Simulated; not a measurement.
# O6Ba2Pb2, r2SCAN: a self-consistent calculation at fixed positions

Program: an electronic-structure code (development build), plane waves with its own PAW datasets. The cell matches entry 1526064 of the Crystallography Open Database, at 0.975 times its volume per atom.

## Input

Lengths are in Å, energies in eV and positions fractional. Keys for the starting density, mixing and convergence are left out.

```yaml
crystal:
  lattice:
    - [0.04048, 4.204085, 4.228821]
    - [0.04048, -4.204085, 4.228821]
    - [4.200288, 0.0, -4.228821]
  atoms:
    - { symbol: O, position: [0.7235, 0.2765, 0.0] }
    - { symbol: O, position: [0.2765, 0.7235, 0.0] }
    - { symbol: Ba, position: [0.2532, 0.2532, 0.0042] }
    - { symbol: Ba, position: [0.7468, 0.7468, 0.9958] }
    - { symbol: Pb, position: [0.5, 0.0, 0.5] }
    - { symbol: Pb, position: [0.0, 0.5, 0.5] }
    - { symbol: O, position: [0.1926, 0.1926, 0.4476] }
    - { symbol: O, position: [0.8074, 0.8074, 0.5524] }
    - { symbol: O, position: [0.285, 0.715, 0.5] }
    - { symbol: O, position: [0.715, 0.285, 0.5] }
kpoints:
  mp_grid: { grid: [4, 4, 4], shift: [0.5, 0.5, 0.0] }
magnetization:
  spin_polarized: false
scf:
  occupations: { method: fermi_dirac }
  lower_state_search: "off"
hamiltonian:
  pseudopotentials: { kind: paw }
  xc: r2scan
basis:
  ecutwfc: 500
```

## Result

- Free energy: -39185.5381 eV per cell, -3918.5538 eV per atom (its zero depends on the PAW datasets)
- Energy extrapolated to zero smearing: -39185.5348 eV per cell
- Valence electrons: 84
- k-points at the start of the run: 22
- Spin: not polarised

Electrons near each atom are the smooth valence density's integral over a sphere (radii in Å: O 0.95, Ba 1.40, Pb 1.40). The spheres may overlap, only waves up to 11 Å⁻¹ are summed, and the values aren't ionic charges.

| Atom | Electrons |
|---|---|
| O 1 | 5.71 |
| O 2 | 5.71 |
| Ba 3 | 7.38 |
| Ba 4 | 7.38 |
| Pb 5 | 12.29 |
| Pb 6 | 12.29 |
| O 7 | 5.71 |
| O 8 | 5.71 |
| O 9 | 5.71 |
| O 10 | 5.71 |

Long-wave Fourier components of the smooth valence density, as its integral over the cell times exp(-iG·r), in electrons:

| h k l | d, Å | Re | Im |
|---|---|---|---|
| 0 1 0 | 4.894 | -0.60 | 0.00 |
| 1 0 0 | 4.894 | -0.60 | 0.00 |
| 0 1 -1 | 4.862 | 0.31 | 0.00 |
| 1 0 -1 | 4.862 | 0.31 | 0.00 |
| 0 0 1 | 4.241 | -18.4 | 0.00 |
| 1 1 -1 | 4.229 | 18.1 | 0.00 |
| 1 -1 0 | 4.204 | -17.3 | 0.00 |
| 1 1 0 | 3.009 | -10.3 | 0.00 |
| 1 -1 1 | 2.986 | 12.5 | 0.00 |
| 1 -1 -1 | 2.986 | 12.5 | 0.00 |
| 0 2 -1 | 2.981 | -13.5 | 0.00 |
| 2 0 -1 | 2.981 | -13.5 | 0.00 |
| 1 1 -2 | 2.980 | -12.3 | 0.00 |
| 0 1 1 | 2.561 | -4.95 | 0.00 |

This state isn't known to be the ground state.
